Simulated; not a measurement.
# Cu2F4, r2SCAN: a self-consistent calculation at fixed positions

Program: an electronic-structure code (development build), plane waves with its own PAW datasets. The cell is a known structure type with other elements put in, at an estimated volume. It was generated, and needn't be a real material.

## Input

Lengths are in Å, energies in eV and positions fractional. Keys for the starting density, mixing and convergence are left out.

```yaml
crystal:
  lattice:
    - [4.70141066, 0.0, 0.0]
    - [0.0, 4.70141066, 0.0]
    - [0.0, 0.0, 3.09048018]
  atoms:
    - { symbol: Cu, position: [0.0, 0.0, 0.0], spin: 1.0 }
    - { symbol: Cu, position: [0.5, 0.5, 0.5], spin: 1.0 }
    - { symbol: F, position: [0.304, 0.304, 0.0] }
    - { symbol: F, position: [0.696, 0.696, 0.0] }
    - { symbol: F, position: [0.804, 0.196, 0.5] }
    - { symbol: F, position: [0.196, 0.804, 0.5] }
kpoints:
  mp_grid: { grid: [4, 4, 6], shift: [0.5, 0.5, 0.0] }
magnetization:
  spin_polarized: true
scf:
  occupations: { method: fermi_dirac }
hamiltonian:
  pseudopotentials: { kind: paw }
  xc: r2scan
basis:
  ecutwfc: 500
```

## Result

- Free energy: -16500.5742 eV per cell, -2750.0957 eV per atom (its zero depends on the PAW datasets)
- Energy extrapolated to zero smearing: -16500.5301 eV per cell
- Valence electrons: 66
- k-points at the start of the run: 12
- Spin: collinear
- Total spin moment of the cell: about 2.0 μB

Electrons near each atom are the smooth valence density's integral over a sphere (radii in Å: Cu 1.40, F 0.96). The spheres may overlap, only waves up to 11 Å⁻¹ are summed, and the values aren't ionic charges. The spin moments are the program's own, from other spheres that don't overlap.

| Atom | Electrons | Spin moment, μB |
|---|---|---|
| Cu 1 | 18.70 | 0.77 |
| Cu 2 | 18.70 | 0.77 |
| F 3 | 6.74 | 0.12 |
| F 4 | 6.74 | 0.12 |
| F 5 | 6.74 | 0.12 |
| F 6 | 6.74 | 0.12 |

Long-wave Fourier components of the smooth valence density, as its integral over the cell times exp(-iG·r), in electrons:

| h k l | d, Å | Re | Im |
|---|---|---|---|
| 1 1 0 | 3.324 | 32.4 | 0.00 |
| 1 -1 0 | 3.324 | 32.4 | 0.00 |
| 0 1 1 | 2.583 | 20.2 | 0.00 |
| 0 1 -1 | 2.583 | 20.2 | 0.00 |
| 1 0 1 | 2.583 | 20.2 | 0.00 |
| 1 0 -1 | 2.583 | 20.2 | 0.00 |
| 0 2 0 | 2.351 | 11.0 | 0.00 |
| 2 0 0 | 2.351 | 11.0 | 0.00 |
| 1 1 1 | 2.264 | -16.1 | 0.00 |
| 1 1 -1 | 2.264 | -16.1 | 0.00 |
| 1 -1 1 | 2.264 | 16.1 | 0.00 |
| 1 -1 -1 | 2.264 | 16.1 | 0.00 |
| 1 2 0 | 2.103 | 9.97 | 0.00 |
| 1 -2 0 | 2.103 | -9.97 | 0.00 |

This state isn't known to be the ground state.
